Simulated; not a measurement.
# K2SeCl6, PBEsol with spin-orbit coupling: a self-consistent calculation at fixed positions

Program: an electronic-structure code (development build), plane waves with its own PAW datasets. The cell is a known structure type with other elements put in, at an estimated volume. It was generated, and needn't be a real material.

## Input

Lengths are in Å, energies in eV and positions fractional. Keys for the starting density, mixing and convergence are left out.

```yaml
crystal:
  lattice:
    - [0.0, 4.943285, 4.943285]
    - [4.943285, 0.0, 4.943285]
    - [4.943285, 4.943285, 0.0]
  atoms:
    - { symbol: K, position: [0.25, 0.25, 0.25] }
    - { symbol: K, position: [0.75, 0.75, 0.75] }
    - { symbol: Se, position: [0.0, 0.0, 0.0] }
    - { symbol: Cl, position: [0.755, 0.245, 0.245] }
    - { symbol: Cl, position: [0.245, 0.755, 0.245] }
    - { symbol: Cl, position: [0.245, 0.755, 0.755] }
    - { symbol: Cl, position: [0.755, 0.245, 0.755] }
    - { symbol: Cl, position: [0.245, 0.245, 0.755] }
    - { symbol: Cl, position: [0.755, 0.755, 0.245] }
kpoints:
  mp_grid: { grid: [3, 3, 3], shift: [0.0, 0.0, 0.0] }
magnetization:
  noncollinear: true
  spin_orbit: true
scf:
  occupations: { method: gaussian, width: 0.014 }
hamiltonian:
  pseudopotentials: { kind: paw_fr }
  xc: pbesol
basis:
  ecutwfc: 420
```

## Result

- Free energy: -14831.4988 eV per cell, -1647.9443 eV per atom (its zero depends on the PAW datasets)
- Energy extrapolated to zero smearing: -14831.4988 eV per cell
- Valence electrons: 76
- k-points at the start of the run: 4
- Spin: spinor wavefunctions, with every site's spin moment under 0.01 μB

Electrons near each atom are the smooth valence density's integral over a sphere (radii in Å: K 1.40, Se 1.40, Cl 1.28). The spheres may overlap, only waves up to 11 Å⁻¹ are summed, and the values aren't ionic charges.

| Atom | Electrons |
|---|---|
| K 1 | 7.80 |
| K 2 | 7.80 |
| Se 3 | 14.83 |
| Cl 4 | 6.15 |
| Cl 5 | 6.15 |
| Cl 6 | 6.15 |
| Cl 7 | 6.15 |
| Cl 8 | 6.15 |
| Cl 9 | 6.15 |

Long-wave Fourier components of the smooth valence density, as its integral over the cell times exp(-iG·r), in electrons:

| h k l | d, Å | Re | Im |
|---|---|---|---|
| 0 0 1 | 5.708 | 15.0 | 0.00 |
| 0 1 0 | 5.708 | 15.0 | 0.00 |
| 1 0 0 | 5.708 | 15.0 | 0.00 |
| 1 1 1 | 5.708 | 15.0 | 0.00 |
| 0 1 1 | 4.943 | 10.4 | 0.00 |
| 1 0 1 | 4.943 | 10.4 | 0.00 |
| 1 1 0 | 4.943 | 10.4 | 0.00 |
| 0 1 -1 | 3.495 | 14.4 | 0.00 |
| 1 0 -1 | 3.495 | 14.4 | 0.00 |
| 1 1 2 | 3.495 | 14.4 | 0.00 |
| 1 2 1 | 3.495 | 14.4 | 0.00 |
| 1 -1 0 | 3.495 | 14.4 | 0.00 |
| 2 1 1 | 3.495 | 14.4 | 0.00 |
| 0 1 2 | 2.981 | 10.4 | 0.00 |

This state isn't known to be the ground state.
